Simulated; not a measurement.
# Nb2Se4Na2Pt5AsMn, a composed functional: a self-consistent calculation at fixed positions

Program: an electronic-structure code (development build), plane waves with its own PAW datasets. The cell is a stack of two films. It was generated, and needn't be a real material.

## Input

Lengths are in Å, energies in eV and positions fractional. Keys for the starting density, mixing and convergence are left out.

```yaml
crystal:
  lattice:
    - [7.287708, -0.011516, 0.055686]
    - [-0.406352, 3.589871, -0.089716]
    - [0.079685, -0.248425, 10.362957]
  atoms:
    - { symbol: Nb, position: [0.445957, 0.460664, 0.23139] }
    - { symbol: Nb, position: [0.386507, 0.972391, 0.501447] }
    - { symbol: Se, position: [0.310364, 0.903573, 0.092838] }
    - { symbol: Se, position: [0.231884, 0.407152, 0.387534] }
    - { symbol: Na, position: [0.937889, 0.240878, 0.167316] }
    - { symbol: Na, position: [0.911532, 0.704248, 0.452707] }
    - { symbol: Se, position: [0.680563, 0.620062, 0.064715] }
    - { symbol: Se, position: [0.640641, 0.072459, 0.328444] }
    - { symbol: Pt, position: [0.194211, 0.36014, 0.874257] }
    - { symbol: Pt, position: [0.143944, 0.852205, 0.668663] }
    - { symbol: Pt, position: [0.633995, 0.375091, 0.870478] }
    - { symbol: Pt, position: [0.59777, 0.817277, 0.643407] }
    - { symbol: Pt, position: [0.884999, 0.329763, 0.674813] }
    - { symbol: As, position: [0.375704, 0.358856, 0.688282] }
    - { symbol: Mn, position: [0.882033, 0.858861, 0.866433] }
kpoints:
  mp_grid: { grid: [3, 5, 2], shift: [0.0, 0.5, 0.5] }
magnetization:
  spin_polarized: false
scf:
  occupations: { method: gaussian, width: 0.0188 }
  lower_state_search: "off"
hamiltonian:
  pseudopotentials: { kind: paw }
  xc: { exchange: r2scan, correlation: pbe }
basis:
  ecutwfc: 500
```

## Result

- Free energy: -105454.2741 eV per cell, -7030.2849 eV per atom (its zero depends on the PAW datasets)
- Energy extrapolated to zero smearing: -105454.2740 eV per cell
- Valence electrons: 228
- k-points at the start of the run: 15
- Spin: not polarised

Electrons near each atom are the smooth valence density's integral over a sphere (radii in Å: Nb 1.40, Se 1.40, Na 1.40, Pt 1.40, As 1.40, Mn 1.40). The spheres may overlap, only waves up to 11 Å⁻¹ are summed, and the values aren't ionic charges.

| Atom | Electrons |
|---|---|
| Nb 1 | 11.84 |
| Nb 2 | 12.10 |
| Se 3 | 15.22 |
| Se 4 | 15.74 |
| Na 5 | 8.33 |
| Na 6 | 8.43 |
| Se 7 | 15.63 |
| Se 8 | 15.46 |
| Pt 9 | 16.97 |
| Pt 10 | 17.42 |
| Pt 11 | 17.29 |
| Pt 12 | 17.44 |
| Pt 13 | 17.14 |
| As 14 | 15.15 |
| Mn 15 | 14.42 |

Long-wave Fourier components of the smooth valence density, as its integral over the cell times exp(-iG·r), in electrons:

| h k l | d, Å | Re | Im |
|---|---|---|---|
| 0 0 1 | 10.353 | -5.50 | 32.4 |
| 1 0 0 | 7.240 | -19.8 | -3.39 |
| 1 0 1 | 5.961 | -1.15 | 31.1 |
| 1 0 -1 | 5.906 | 4.76 | -4.23 |
| 0 0 2 | 5.176 | -19.2 | -8.27 |
| 1 0 2 | 4.231 | -4.25 | 6.29 |
| 1 0 -2 | 4.191 | 4.31 | -10.6 |
| 2 0 0 | 3.620 | -22.5 | -0.84 |
| 0 1 0 | 3.586 | -9.57 | -5.54 |
| 0 0 3 | 3.451 | 15.9 | -8.02 |
| 0 1 -1 | 3.440 | -10.4 | 3.66 |
| 2 0 1 | 3.428 | -9.67 | -6.28 |
| 2 0 -1 | 3.407 | -18.0 | -9.11 |
| 1 -1 0 | 3.369 | 11.2 | 1.04 |

This state isn't known to be the ground state.
